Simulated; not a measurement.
# PbMg2, RPBE: a self-consistent calculation at fixed positions

Program: an electronic-structure code (development build), plane waves with its own PAW datasets. The cell matches entry 8101623 of the Crystallography Open Database, at 0.980 times its volume per atom.

## Input

Lengths are in Å, energies in eV and positions fractional. Keys for the starting density, mixing and convergence are left out.

```yaml
crystal:
  lattice:
    - [0.0, 3.384874, 3.384874]
    - [3.384874, 0.0, 3.384874]
    - [3.384874, 3.384874, 0.0]
  atoms:
    - { symbol: Pb, position: [0.0, 0.0, 0.0] }
    - { symbol: Mg, position: [0.25, 0.25, 0.25] }
    - { symbol: Mg, position: [0.75, 0.75, 0.75] }
kpoints:
  mp_grid: { grid: [5, 5, 5], shift: [0.0, 0.0, 0.0] }
magnetization:
  spin_polarized: false
scf:
  occupations: { method: gaussian, width: 0.1275 }
  lower_state_search: "off"
hamiltonian:
  pseudopotentials: { kind: paw }
  xc: rpbe
basis:
  ecutwfc: 420
```

## Result

- Free energy: -15774.8703 eV per cell, -5258.2901 eV per atom (its zero depends on the PAW datasets)
- Energy extrapolated to zero smearing: -15774.8678 eV per cell
- Valence electrons: 34
- k-points at the start of the run: 10
- Spin: not polarised

Electrons near each atom are the smooth valence density's integral over a sphere (radii in Å: Pb 1.40, Mg 1.40). The spheres may overlap, only waves up to 11 Å⁻¹ are summed, and the values aren't ionic charges.

| Atom | Electrons |
|---|---|
| Pb 1 | 12.29 |
| Mg 2 | 8.87 |
| Mg 3 | 8.87 |

Long-wave Fourier components of the smooth valence density, as its integral over the cell times exp(-iG·r), in electrons:

| h k l | d, Å | Re | Im |
|---|---|---|---|
| 0 0 1 | 3.909 | 9.54 | 0.00 |
| 0 1 0 | 3.909 | 9.54 | 0.00 |
| 1 0 0 | 3.909 | 9.54 | 0.00 |
| 1 1 1 | 3.909 | 9.54 | 0.00 |
| 0 1 1 | 3.385 | -6.35 | 0.00 |
| 1 0 1 | 3.385 | -6.35 | 0.00 |
| 1 1 0 | 3.385 | -6.35 | 0.00 |
| 0 1 -1 | 2.393 | 18.3 | 0.00 |
| 1 0 -1 | 2.393 | 18.3 | 0.00 |
| 1 1 2 | 2.393 | 18.3 | 0.00 |
| 1 2 1 | 2.393 | 18.3 | 0.00 |
| 1 -1 0 | 2.393 | 18.3 | 0.00 |
| 2 1 1 | 2.393 | 18.3 | 0.00 |
| 0 1 2 | 2.041 | 4.27 | 0.00 |

This state isn't known to be the ground state.
